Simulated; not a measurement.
# OsH2, a composed functional: a self-consistent calculation at fixed positions

Program: an electronic-structure code (development build), plane waves with its own PAW datasets. The cell is a known structure type with other elements put in, at an estimated volume. It was generated, and needn't be a real material.

## Input

Lengths are in Å, energies in eV and positions fractional. Keys for the starting density, mixing and convergence are left out.

```yaml
crystal:
  lattice:
    - [-1.703967, 1.703967, 2.154162]
    - [1.703967, -1.703967, 2.154162]
    - [1.703967, 1.703967, -2.154162]
  atoms:
    - { symbol: Os, position: [0.0, 0.0, 0.0] }
    - { symbol: H, position: [0.75, 0.25, 0.5] }
    - { symbol: H, position: [0.25, 0.75, 0.5] }
kpoints:
  mp_grid: { grid: [7, 7, 7], shift: [0.5, 0.5, 0.5] }
magnetization:
  spin_polarized: false
scf:
  occupations: { method: gaussian, width: 0.0136 }
  lower_state_search: "off"
hamiltonian:
  pseudopotentials: { kind: paw }
  xc: { exchange: r2scan, correlation: pbesol }
basis:
  ecutwfc: 500
```

## Result

- Free energy: -11440.3073 eV per cell, -3813.4358 eV per atom (its zero depends on the PAW datasets)
- Energy extrapolated to zero smearing: -11440.3072 eV per cell
- Valence electrons: 18
- k-points at the start of the run: 40
- Spin: not polarised

Electrons near each atom are the smooth valence density's integral over a sphere (radii in Å: Os 1.40, H 0.66). The spheres may overlap, only waves up to 11 Å⁻¹ are summed, and the values aren't ionic charges.

| Atom | Electrons |
|---|---|
| Os 1 | 14.61 |
| H 2 | 0.67 |
| H 3 | 0.67 |

Long-wave Fourier components of the smooth valence density, as its integral over the cell times exp(-iG·r), in electrons:

| h k l | d, Å | Re | Im |
|---|---|---|---|
| 0 1 0 | 2.673 | 7.96 | 0.00 |
| 0 1 -1 | 2.673 | 7.96 | 0.00 |
| 1 0 0 | 2.673 | 7.96 | 0.00 |
| 1 0 -1 | 2.673 | 7.96 | 0.00 |
| 0 0 1 | 2.410 | 5.98 | 0.00 |
| 1 -1 0 | 2.410 | 5.98 | 0.00 |
| 1 1 -1 | 2.154 | 4.98 | 0.00 |
| 1 -1 1 | 1.704 | 4.32 | 0.00 |
| 1 -1 -1 | 1.704 | 4.32 | 0.00 |
| 0 2 -1 | 1.606 | 3.70 | 0.00 |
| 1 1 0 | 1.606 | 3.70 | 0.00 |
| 1 1 -2 | 1.606 | 3.70 | 0.00 |
| 2 0 -1 | 1.606 | 3.70 | 0.00 |
| 0 1 1 | 1.437 | 2.30 | 0.00 |

This state isn't known to be the ground state.
